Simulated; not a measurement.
# O4I2Ag2, CAM-B3LYP: a self-consistent calculation at fixed positions

Program: an electronic-structure code (development build), plane waves with its own PAW datasets. The cell is a known structure type with other elements put in, at an estimated volume. It was generated, and needn't be a real material.

## Input

Lengths are in Å, energies in eV and positions fractional. Keys for the starting density, mixing and convergence are left out.

```yaml
crystal:
  lattice:
    - [1.837475, 3.182596, 0.0]
    - [-1.837475, 3.182596, 0.0]
    - [0.0, 0.0, 13.912857]
  atoms:
    - { symbol: O, position: [0.3333, 0.3334, 0.0851] }
    - { symbol: O, position: [0.6666, 0.6667, 0.5851] }
    - { symbol: O, position: [0.3333, 0.3334, 0.4149] }
    - { symbol: O, position: [0.6667, 0.6667, 0.9149] }
    - { symbol: I, position: [0.0, 0.0, 0.0] }
    - { symbol: I, position: [0.0, 0.0, 0.5] }
    - { symbol: Ag, position: [0.3333, 0.3334, 0.25] }
    - { symbol: Ag, position: [0.6666, 0.6667, 0.75] }
kpoints:
  mp_grid: { grid: [3, 3, 1], shift: [0, 0, 0] }
magnetization:
  spin_polarized: false
scf:
  occupations: { method: fermi_dirac, width: 0.1046 }
hamiltonian:
  pseudopotentials: { kind: paw }
  xc: cam_b3lyp
basis:
  ecutwfc: 420
```

## Result

The hybrid ran on the mesh above. Its free energy and density were then corrected to a 6×6×2 mesh, by adding the change that a BLYP run showed between the two meshes.

- Free energy: -32549.6739 eV per cell, -4068.7092 eV per atom (its zero depends on the PAW datasets)
- Valence electrons: 96
- k-points at the start of the run: 5
- Spin: not polarised

Electrons near each atom are the smooth valence density's integral over a sphere (radii in Å: O 0.95, I 1.40, Ag 1.40). The spheres may overlap, only waves up to 11 Å⁻¹ are summed, and the values aren't ionic charges.

| Atom | Electrons |
|---|---|
| O 1 | 5.48 |
| O 2 | 5.48 |
| O 3 | 5.48 |
| O 4 | 5.48 |
| I 5 | 14.68 |
| I 6 | 14.67 |
| Ag 7 | 17.82 |
| Ag 8 | 17.82 |

Long-wave Fourier components of the smooth valence density, as its integral over the cell times exp(-iG·r), in electrons:

| h k l | d, Å | Re | Im |
|---|---|---|---|
| 0 0 2 | 6.956 | 6.23 | 0.00 |
| 0 0 4 | 3.478 | 39.2 | 0.00 |
| 0 1 0 | 3.183 | -1.49 | 0.01 |
| 1 0 0 | 3.183 | -1.49 | -0.01 |
| 1 1 0 | 3.183 | -1.49 | 0.00 |
| 0 1 1 | 3.103 | -30.4 | 0.01 |
| 0 1 -1 | 3.103 | 30.4 | -0.01 |
| 1 0 1 | 3.103 | -30.4 | -0.01 |
| 1 0 -1 | 3.103 | 30.5 | 0.01 |
| 1 1 1 | 3.103 | 30.5 | 0.00 |
| 1 1 -1 | 3.103 | -30.4 | 0.00 |
| 0 1 2 | 2.894 | 27.5 | 0.00 |
| 0 1 -2 | 2.894 | 27.5 | 0.00 |
| 1 0 2 | 2.894 | 27.5 | 0.01 |

This state isn't known to be the ground state.
